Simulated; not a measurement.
# S8Mo6Yb, a composed functional: a self-consistent calculation at fixed positions

Program: an electronic-structure code (development build), plane waves with its own PAW datasets. The cell is strained, with displaced atoms. It was generated, and needn't be a real material.

## Input

Lengths are in Å, energies in eV and positions fractional. Keys for the starting density, mixing and convergence are left out.

```yaml
crystal:
  lattice:
    - [6.499151, -0.03295, 0.060451]
    - [0.038054, 6.603749, 0.009708]
    - [0.13109, 0.080058, 6.392126]
  atoms:
    - { symbol: S, position: [0.246004, 0.227244, 0.21467] }
    - { symbol: S, position: [0.752422, 0.755946, 0.755827] }
    - { symbol: S, position: [0.391617, 0.123125, 0.756663] }
    - { symbol: S, position: [0.75852, 0.37842, 0.122135] }
    - { symbol: S, position: [0.115329, 0.718457, 0.391108] }
    - { symbol: S, position: [0.621827, 0.930819, 0.232769] }
    - { symbol: S, position: [0.238983, 0.671143, 0.869237] }
    - { symbol: S, position: [0.894126, 0.238892, 0.628615] }
    - { symbol: Mo, position: [0.218379, 0.415747, 0.561128] }
    - { symbol: Mo, position: [0.561403, 0.222247, 0.432489] }
    - { symbol: Mo, position: [0.414498, 0.55365, 0.235956] }
    - { symbol: Mo, position: [0.785421, 0.567029, 0.432901] }
    - { symbol: Mo, position: [0.413887, 0.794384, 0.575393] }
    - { symbol: Mo, position: [0.581523, 0.412518, 0.759751] }
    - { symbol: Yb, position: [0.992391, 0.995189, 0.998768] }
kpoints:
  mp_grid: { grid: [3, 3, 3], shift: [0.5, 0.0, 0.5] }
magnetization:
  spin_polarized: false
scf:
  occupations: { method: fermi_dirac }
  lower_state_search: standard
hamiltonian:
  pseudopotentials: { kind: paw }
  xc: { exchange: r2scan, correlation: pbesol }
basis:
  ecutwfc: 500
```

## Result

- Free energy: -50947.9550 eV per cell, -3396.5303 eV per atom (its zero depends on the PAW datasets)
- Energy extrapolated to zero smearing: -50947.7974 eV per cell
- Valence electrons: 156
- k-points at the start of the run: 14
- Spin: not polarised

Electrons near each atom are the smooth valence density's integral over a sphere (radii in Å: S 1.32, Mo 1.40, Yb 1.40). The spheres may overlap, only waves up to 11 Å⁻¹ are summed, and the values aren't ionic charges.

| Atom | Electrons |
|---|---|
| S 1 | 5.54 |
| S 2 | 5.52 |
| S 3 | 5.72 |
| S 4 | 5.55 |
| S 5 | 5.78 |
| S 6 | 5.46 |
| S 7 | 5.53 |
| S 8 | 5.58 |
| Mo 9 | 12.94 |
| Mo 10 | 13.10 |
| Mo 11 | 12.81 |
| Mo 12 | 12.86 |
| Mo 13 | 12.85 |
| Mo 14 | 12.97 |
| Yb 15 | 21.95 |

Long-wave Fourier components of the smooth valence density, as the integral over the cell of the density times exp(-iG·r), in electrons:

| h k l | d, Å | Re | Im |
|---|---|---|---|
| 0 1 0 | 6.603 | -14.0 | -3.64 |
| 1 0 0 | 6.497 | -15.0 | -0.84 |
| 0 0 1 | 6.391 | -18.9 | 1.08 |
| 1 1 0 | 4.632 | 27.0 | 4.59 |
| 1 -1 0 | 4.630 | 17.9 | -3.74 |
| 1 0 1 | 4.625 | 27.9 | 2.12 |
| 0 1 1 | 4.625 | 30.2 | 3.88 |
| 0 1 -1 | 4.560 | 28.0 | -0.81 |
| 1 0 -1 | 4.490 | 25.4 | 2.24 |
| 1 1 1 | 3.807 | 30.0 | 1.85 |
| 1 -1 1 | 3.770 | 27.4 | -0.07 |
| 1 -1 -1 | 3.730 | 22.9 | 2.41 |
| 1 1 -1 | 3.696 | 21.0 | -1.06 |
| 0 2 0 | 3.302 | 11.1 | 3.57 |

This state isn't known to be the ground state.
